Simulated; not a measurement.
# BaRhHRb, r2SCAN: a self-consistent calculation at fixed positions

Program: an electronic-structure code (development build), plane waves with its own PAW datasets. The cell is a known structure type with other elements put in, at an estimated volume. It was generated, and needn't be a real material.

## Input

Lengths are in Å, energies in eV and positions fractional. Keys for the starting density, mixing and convergence are left out.

```yaml
crystal:
  lattice:
    - [4.834371, 0.0, 0.0]
    - [-2.417185, 4.186688, 0.0]
    - [0.0, 0.0, 5.618008]
  atoms:
    - { symbol: Ba, position: [0.0, 0.0, 0.0] }
    - { symbol: Rh, position: [0.6667, 0.3333, 0.5509] }
    - { symbol: H, position: [0.6667, 0.3333, 0.8737] }
    - { symbol: Rb, position: [0.3333, 0.6667, 0.4424] }
kpoints:
  mp_grid: { grid: [4, 4, 3], shift: [0.0, 0.0, 0.5] }
magnetization:
  spin_polarized: false
scf:
  occupations: { method: fermi_dirac }
  lower_state_search: "off"
hamiltonian:
  pseudopotentials: { kind: paw }
  xc: r2scan
basis:
  ecutwfc: 500
```

## Result

- Free energy: -15672.4631 eV per cell, -3918.1158 eV per atom (its zero depends on the PAW datasets)
- Energy extrapolated to zero smearing: -15672.4239 eV per cell
- Valence electrons: 37
- k-points at the start of the run: 17
- Spin: not polarised

Electrons near each atom are the smooth valence density's integral over a sphere (radii in Å: Ba 1.40, Rh 1.40, H 0.66, Rb 1.40). The spheres may overlap, only waves up to 11 Å⁻¹ are summed, and the values aren't ionic charges.

| Atom | Electrons |
|---|---|
| Ba 1 | 7.32 |
| Rh 2 | 16.18 |
| H 3 | 0.62 |
| Rb 4 | 7.60 |

Long-wave Fourier components of the smooth valence density, as its integral over the cell times exp(-iG·r), in electrons:

| h k l | d, Å | Re | Im |
|---|---|---|---|
| 0 0 1 | 5.618 | -13.2 | 3.02 |
| 0 1 0 | 4.187 | -4.58 | -7.51 |
| 1 0 0 | 4.187 | -4.58 | 7.51 |
| 1 -1 0 | 4.187 | -4.60 | -7.50 |
| 0 1 1 | 3.357 | 16.7 | 4.02 |
| 0 1 -1 | 3.357 | 6.44 | 6.59 |
| 1 0 1 | 3.357 | 6.44 | -6.59 |
| 1 0 -1 | 3.357 | 16.7 | -4.02 |
| 1 -1 1 | 3.357 | 16.7 | 4.01 |
| 1 -1 -1 | 3.357 | 6.44 | 6.59 |
| 0 0 2 | 2.809 | 13.9 | -2.95 |
| 1 1 0 | 2.417 | 14.1 | 0.00 |
| 1 -2 0 | 2.417 | 14.1 | 0.00 |
| 2 -1 0 | 2.417 | 14.1 | 0.00 |

This state isn't known to be the ground state.
